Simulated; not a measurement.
# Hg2PdHf, PBE: a self-consistent calculation at fixed positions

Program: an electronic-structure code (development build), plane waves with its own PAW datasets. The cell is a known structure type with other elements put in, then strained and with its atoms displaced. It was generated, and needn't be a real material.

## Input

Lengths are in Å, energies in eV and positions fractional. Keys for the starting density, mixing and convergence are left out.

```yaml
crystal:
  lattice:
    - [0.013105, 3.513404, 3.481446]
    - [3.439523, 0.039583, 3.454968]
    - [3.488279, 3.535681, -0.009173]
  atoms:
    - { symbol: Hg, position: [0.00781, 0.026923, 0.954964] }
    - { symbol: Hg, position: [0.760078, 0.743818, 0.739437] }
    - { symbol: Pd, position: [0.520114, 0.491036, 0.506687] }
    - { symbol: Hf, position: [0.236876, 0.229878, 0.308358] }
kpoints:
  mp_grid: { grid: [5, 5, 5], shift: [0.5, 0.0, 0.5] }
magnetization:
  spin_polarized: false
scf:
  occupations: { method: fermi_dirac }
  lower_state_search: "off"
hamiltonian:
  pseudopotentials: { kind: paw }
  xc: pbe
basis:
  ecutwfc: 420
```

## Result

- Free energy: -50321.2512 eV per cell, -12580.3128 eV per atom (its zero depends on the PAW datasets)
- Energy extrapolated to zero smearing: -50321.2141 eV per cell
- Valence electrons: 84
- k-points at the start of the run: 63
- Spin: not polarised

Electrons near each atom are the smooth valence density's integral over a sphere (radii in Å: Hg 1.40, Pd 1.40, Hf 1.40). The spheres may overlap, only waves up to 11 Å⁻¹ are summed, and the values aren't ionic charges.

| Atom | Electrons |
|---|---|
| Hg 1 | 18.73 |
| Hg 2 | 18.59 |
| Pd 3 | 17.20 |
| Hf 4 | 23.76 |

Long-wave Fourier components of the smooth valence density, as its integral over the cell times exp(-iG·r), in electrons:

| h k l | d, Å | Re | Im |
|---|---|---|---|
| 0 0 1 | 4.047 | -7.79 | 1.10 |
| 1 1 1 | 4.032 | 5.03 | 7.37 |
| 1 0 0 | 4.013 | 3.87 | -3.99 |
| 0 1 0 | 3.972 | 2.90 | -8.20 |
| 1 0 1 | 3.504 | -5.73 | 6.38 |
| 1 1 0 | 3.473 | -5.85 | -7.55 |
| 0 1 1 | 3.457 | -5.36 | 4.84 |
| 1 1 2 | 2.483 | 42.6 | -4.35 |
| 2 1 1 | 2.473 | 44.9 | -3.48 |
| 1 0 -1 | 2.463 | 42.9 | 0.96 |
| 0 1 -1 | 2.460 | 42.2 | 3.23 |
| 1 -1 0 | 2.439 | 44.3 | -2.21 |
| 1 2 1 | 2.437 | 44.5 | -1.24 |
| 2 1 2 | 2.120 | -5.60 | 1.47 |

This state isn't known to be the ground state.
